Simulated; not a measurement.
# Lu2Br2O2, PBEsol: a self-consistent calculation at fixed positions

Program: an electronic-structure code (development build), plane waves with its own PAW datasets. The cell matches entry 2214421 of the Crystallography Open Database, at 1.026 times its volume per atom.

## Input

Lengths are in Å, energies in eV and positions fractional. Keys for the starting density, mixing and convergence are left out.

```yaml
crystal:
  lattice:
    - [3.796633, 0.0, 0.0]
    - [0.0, 3.796633, 0.0]
    - [0.0, 0.0, 8.425084]
  atoms:
    - { symbol: Lu, position: [0.75, 0.75, 0.36724] }
    - { symbol: Lu, position: [0.25, 0.25, 0.63276] }
    - { symbol: Br, position: [0.25, 0.25, 0.1718] }
    - { symbol: Br, position: [0.75, 0.75, 0.8282] }
    - { symbol: O, position: [0.75, 0.25, 0.5] }
    - { symbol: O, position: [0.25, 0.75, 0.5] }
kpoints:
  mp_grid: { grid: [5, 5, 2], shift: [0.5, 0.5, 0.5] }
magnetization:
  spin_polarized: false
scf:
  occupations: { method: gaussian, width: 0.0636 }
  lower_state_search: "off"
hamiltonian:
  pseudopotentials: { kind: paw }
  xc: pbesol
basis:
  ecutwfc: 420
```

## Result

- Free energy: -35829.7510 eV per cell, -5971.6252 eV per atom (its zero depends on the PAW datasets)
- Energy extrapolated to zero smearing: -35829.7510 eV per cell
- Valence electrons: 76
- k-points at the start of the run: 6
- Spin: not polarised

Electrons near each atom are the smooth valence density's integral over a sphere (radii in Å: Lu 1.40, Br 1.40, O 0.95). The spheres may overlap, only waves up to 11 Å⁻¹ are summed, and the values aren't ionic charges.

| Atom | Electrons |
|---|---|
| Lu 1 | 23.01 |
| Lu 2 | 23.01 |
| Br 3 | 6.08 |
| Br 4 | 6.08 |
| O 5 | 5.76 |
| O 6 | 5.76 |

Long-wave Fourier components of the smooth valence density, as its integral over the cell times exp(-iG·r), in electrons:

| h k l | d, Å | Re | Im |
|---|---|---|---|
| 0 0 1 | 8.425 | -37.2 | 0.00 |
| 0 0 2 | 4.213 | 1.84 | 0.00 |
| 0 1 1 | 3.461 | 20.9 | 0.00 |
| 0 1 -1 | 3.461 | -20.9 | 0.00 |
| 1 0 1 | 3.461 | 20.9 | 0.00 |
| 1 0 -1 | 3.461 | -20.9 | 0.00 |
| 0 1 2 | 2.820 | -37.2 | 0.00 |
| 0 1 -2 | 2.820 | 37.2 | 0.00 |
| 1 0 2 | 2.820 | -37.2 | 0.00 |
| 1 0 -2 | 2.820 | 37.2 | 0.00 |
| 0 0 3 | 2.808 | 13.0 | 0.00 |
| 1 1 0 | 2.685 | -28.1 | 0.00 |
| 1 -1 0 | 2.685 | 28.1 | 0.00 |
| 1 1 1 | 2.558 | 11.0 | 0.00 |

This state isn't known to be the ground state.
